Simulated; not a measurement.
# La6Sb2O6, a composed functional: a self-consistent calculation at fixed positions

Program: an electronic-structure code (development build), plane waves with its own PAW datasets. The cell is strained, with displaced atoms. It was generated, and needn't be a real material.

## Input

Lengths are in Å, energies in eV and positions fractional. Keys for the starting density, mixing and convergence are left out.

```yaml
crystal:
  lattice:
    - [0.028586, 4.255233, -0.018501]
    - [7.025921, -2.079373, -0.067081]
    - [-0.911887, 2.169315, -11.102003]
  atoms:
    - { symbol: La, position: [0.60941, 0.806653, 0.542777] }
    - { symbol: La, position: [0.421063, 0.202515, 0.441996] }
    - { symbol: La, position: [0.650803, 0.378533, 0.092044] }
    - { symbol: La, position: [0.404279, 0.653736, 0.896856] }
    - { symbol: La, position: [0.187933, 0.12182, 0.804971] }
    - { symbol: La, position: [0.861142, 0.900518, 0.220445] }
    - { symbol: Sb, position: [0.092201, 0.552583, 0.311229] }
    - { symbol: Sb, position: [0.888578, 0.452161, 0.703864] }
    - { symbol: O, position: [0.145408, 0.938692, 0.597282] }
    - { symbol: O, position: [0.802272, 0.049573, 0.423476] }
    - { symbol: O, position: [0.458669, 0.088496, 0.204535] }
    - { symbol: O, position: [0.550181, 0.918127, 0.77702] }
    - { symbol: O, position: [0.156369, 0.305494, 0.007832] }
    - { symbol: O, position: [0.80015, 0.697067, 0.025804] }
kpoints:
  mp_grid: { grid: [5, 3, 2], shift: [0.5, 0.0, 0.0] }
magnetization:
  spin_polarized: false
scf:
  occupations: { method: fermi_dirac }
  lower_state_search: "off"
hamiltonian:
  pseudopotentials: { kind: paw }
  xc: { exchange: r2scan, correlation: pbe }
total_charge: -1
basis:
  ecutwfc: 500
```

## Result

- Free energy: -54008.0184 eV per cell, -3857.7156 eV per atom (its zero depends on the PAW datasets)
- Energy extrapolated to zero smearing: -54007.9230 eV per cell
- Valence electrons: 133
- k-points at the start of the run: 16
- Spin: not polarised

Electrons near each atom are the smooth valence density's integral over a sphere (radii in Å: La 1.40, Sb 1.40, O 0.95). The spheres may overlap, only waves up to 11 Å⁻¹ are summed, and the values aren't ionic charges.

| Atom | Electrons |
|---|---|
| La 1 | 8.26 |
| La 2 | 8.22 |
| La 3 | 8.27 |
| La 4 | 8.23 |
| La 5 | 8.16 |
| La 6 | 8.17 |
| Sb 7 | 13.24 |
| Sb 8 | 13.23 |
| O 9 | 5.70 |
| O 10 | 5.82 |
| O 11 | 5.66 |
| O 12 | 5.67 |
| O 13 | 5.70 |
| O 14 | 5.69 |

Long-wave Fourier components of the smooth valence density, as its integral over the cell times exp(-iG·r), in electrons:

| h k l | d, Å | Re | Im |
|---|---|---|---|
| 0 0 1 | 11.102 | -2.63 | -0.71 |
| 0 1 0 | 7.022 | -1.16 | 0.67 |
| 0 1 -1 | 6.139 | -11.7 | -1.76 |
| 0 1 1 | 5.749 | -14.2 | -1.58 |
| 0 0 2 | 5.551 | -9.51 | 1.26 |
| 0 1 -2 | 4.517 | 2.27 | 0.15 |
| 0 1 2 | 4.209 | 1.66 | -0.67 |
| 1 0 0 | 4.030 | 4.95 | 4.28 |
| 1 0 1 | 4.011 | -1.74 | -2.82 |
| 1 -1 1 | 4.011 | 8.09 | -0.21 |
| 1 -1 0 | 3.970 | -5.94 | -1.41 |
| 0 0 3 | 3.701 | 4.89 | -6.34 |
| 1 -1 2 | 3.601 | 3.59 | 1.58 |
| 1 0 -1 | 3.598 | -5.44 | 0.84 |

This state isn't known to be the ground state.
